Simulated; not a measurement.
# MgRh5As4, a composed functional: a self-consistent calculation at fixed positions

Program: an electronic-structure code (development build), plane waves with its own PAW datasets. The cell is a crystal's, with a point defect. It was generated, and needn't be a real material.

## Input

Lengths are in Å, energies in eV and positions fractional. Keys for the starting density, mixing and convergence are left out.

```yaml
crystal:
  lattice:
    - [3.664628, 6.277434, 0.04578]
    - [-3.675273, 6.283579, 0.006038]
    - [0.019742, 0.014862, 3.652691]
  atoms:
    - { symbol: Mg, position: [0.982955, 0.008554, 0.988675] }
    - { symbol: Rh, position: [0.528197, 0.918868, 0.001881] }
    - { symbol: Rh, position: [0.945676, 0.51961, 0.026405] }
    - { symbol: Rh, position: [0.51752, 0.540912, 0.98375] }
    - { symbol: Rh, position: [0.590626, 0.195464, 0.521672] }
    - { symbol: Rh, position: [0.194742, 0.204208, 0.495524] }
    - { symbol: As, position: [0.358463, 0.317928, 0.038012] }
    - { symbol: As, position: [0.798285, 0.381007, 0.52065] }
    - { symbol: As, position: [0.385357, 0.814668, 0.475785] }
    - { symbol: As, position: [0.808601, 0.796659, 0.460806] }
kpoints:
  mp_grid: { grid: [3, 3, 5], shift: [0.0, 0.0, 0.0] }
magnetization:
  spin_polarized: false
scf:
  occupations: { method: fermi_dirac }
  lower_state_search: "off"
hamiltonian:
  pseudopotentials: { kind: paw }
  xc: { exchange: r2scan, correlation: pbesol }
basis:
  ecutwfc: 500
```

## Result

- Free energy: -53529.1777 eV per cell, -5352.9178 eV per atom (its zero depends on the PAW datasets)
- Energy extrapolated to zero smearing: -53529.1018 eV per cell
- Valence electrons: 155
- k-points at the start of the run: 23
- Spin: not polarised

Electrons near each atom are the smooth valence density's integral over a sphere (radii in Å: Mg 1.40, Rh 1.40, As 1.40). The spheres may overlap, only waves up to 11 Å⁻¹ are summed, and the values aren't ionic charges.

| Atom | Electrons |
|---|---|
| Mg 1 | 8.67 |
| Rh 2 | 16.59 |
| Rh 3 | 16.40 |
| Rh 4 | 16.46 |
| Rh 5 | 16.59 |
| Rh 6 | 16.46 |
| As 7 | 14.68 |
| As 8 | 14.43 |
| As 9 | 14.49 |
| As 10 | 14.35 |

Long-wave Fourier components of the smooth valence density, as its integral over the cell times exp(-iG·r), in electrons:

| h k l | d, Å | Re | Im |
|---|---|---|---|
| 0 1 0 | 6.342 | -4.48 | -12.4 |
| 1 0 0 | 6.332 | -24.2 | 10.3 |
| 1 1 0 | 6.280 | -21.6 | -12.0 |
| 1 -1 0 | 3.670 | 3.84 | -5.86 |
| 0 0 1 | 3.652 | -2.52 | -4.76 |
| 1 2 0 | 3.639 | 6.79 | 4.98 |
| 2 1 0 | 3.634 | -18.1 | -0.44 |
| 1 0 1 | 3.183 | -7.04 | -9.46 |
| 0 1 -1 | 3.172 | -19.2 | 9.04 |
| 0 2 0 | 3.171 | -6.27 | 18.7 |
| 1 1 1 | 3.169 | 0.17 | 15.3 |
| 2 0 0 | 3.166 | 16.1 | 18.3 |
| 0 1 1 | 3.158 | -11.7 | 9.42 |
| 1 1 -1 | 3.146 | -3.28 | 0.62 |

This state isn't known to be the ground state.
